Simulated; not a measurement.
# CoScF6, PBE +U: a self-consistent calculation at fixed positions

Program: an electronic-structure code (development build), plane waves with its own PAW datasets. The cell is a known structure type with other elements put in, then strained and with its atoms displaced. It was generated, and needn't be a real material.

## Input

Lengths are in Å, energies in eV and positions fractional. Keys for the starting density, mixing and convergence are left out.

```yaml
crystal:
  lattice:
    - [5.459392, -0.002225, 0.001636]
    - [-2.731623, 4.728172, -0.009009]
    - [-2.728944, 1.568735, 4.659844]
  atoms:
    - { symbol: Co, position: [0.94959, 8.4e-05, 0.012828] }
    - { symbol: Sc, position: [0.492288, 0.523208, 0.479378] }
    - { symbol: F, position: [0.21394, 0.298685, 0.233948] }
    - { symbol: F, position: [0.735534, 0.665613, 0.223144] }
    - { symbol: F, position: [0.349791, 0.855549, 0.211034] }
    - { symbol: F, position: [0.851584, 0.724252, 0.776641] }
    - { symbol: F, position: [0.252287, 0.311656, 0.785339] }
    - { symbol: F, position: [0.579384, 0.134477, 0.713694] }
kpoints:
  mp_grid: { grid: [4, 4, 4], shift: [0.0, 0.5, 0.5] }
magnetization:
  spin_polarized: true
scf:
  occupations: { method: fermi_dirac, width: 0.0759 }
hamiltonian:
  pseudopotentials: { kind: paw }
  xc: pbe
  hubbard:
    projectors: all-electron-ortho-atomic
    sites: [{ species: Co, l: d, u: 5.31, j: 0.52 }]
basis:
  ecutwfc: 420
```

## Result

- Free energy: -12115.0307 eV per cell, -1514.3788 eV per atom (its zero depends on the PAW datasets)
- Energy extrapolated to zero smearing: -12115.0305 eV per cell
- Valence electrons: 70
- k-points at the start of the run: 32
- Spin: collinear
- Total spin moment of the cell: about 4.0 μB

Electrons near each atom are the smooth valence density's integral over a sphere (radii in Å: Co 1.39, Sc 1.40, F 0.96). The spheres may overlap, only waves up to 11 Å⁻¹ are summed, and the values aren't ionic charges. The spin moments are the program's own, from other spheres that don't overlap.

| Atom | Electrons | Spin moment, μB |
|---|---|---|
| Co 1 | 16.20 | 2.98 |
| Sc 2 | 10.23 | 0.01 |
| F 3 | 6.76 | 0.07 |
| F 4 | 6.74 | 0.17 |
| F 5 | 6.70 | 0.06 |
| F 6 | 6.68 | 0.09 |
| F 7 | 6.66 | 0.15 |
| F 8 | 6.68 | 0.10 |

Eigenvalues of the Hubbard occupation matrices (spin up; spin down):

- Co 1 3d: 0.99 1.00 1.00 1.00 1.00; 0.10 0.12 0.15 0.39 1.00

Long-wave Fourier components of the smooth valence density, as its integral over the cell times exp(-iG·r), in electrons:

| h k l | d, Å | Re | Im |
|---|---|---|---|
| 0 0 1 | 4.663 | 10.5 | -2.18 |
| 0 1 0 | 4.483 | 5.80 | 1.21 |
| 1 -1 -1 | 4.477 | 3.66 | 5.51 |
| 1 0 0 | 4.476 | 0.60 | 0.70 |
| 1 -1 0 | 3.922 | 28.9 | 1.66 |
| 1 0 -1 | 3.918 | 27.4 | 1.66 |
| 0 1 1 | 3.910 | 27.5 | 3.02 |
| 0 1 -1 | 2.816 | 9.19 | -0.39 |
| 1 0 1 | 2.810 | 12.4 | 2.94 |
| 1 -1 -2 | 2.809 | 9.25 | 2.65 |
| 1 -2 -1 | 2.730 | 4.96 | 6.23 |
| 2 -1 -1 | 2.730 | 5.96 | 5.25 |
| 1 1 0 | 2.728 | -1.71 | 4.96 |
| 1 -1 1 | 2.410 | 11.6 | 0.45 |

This state isn't known to be the ground state.
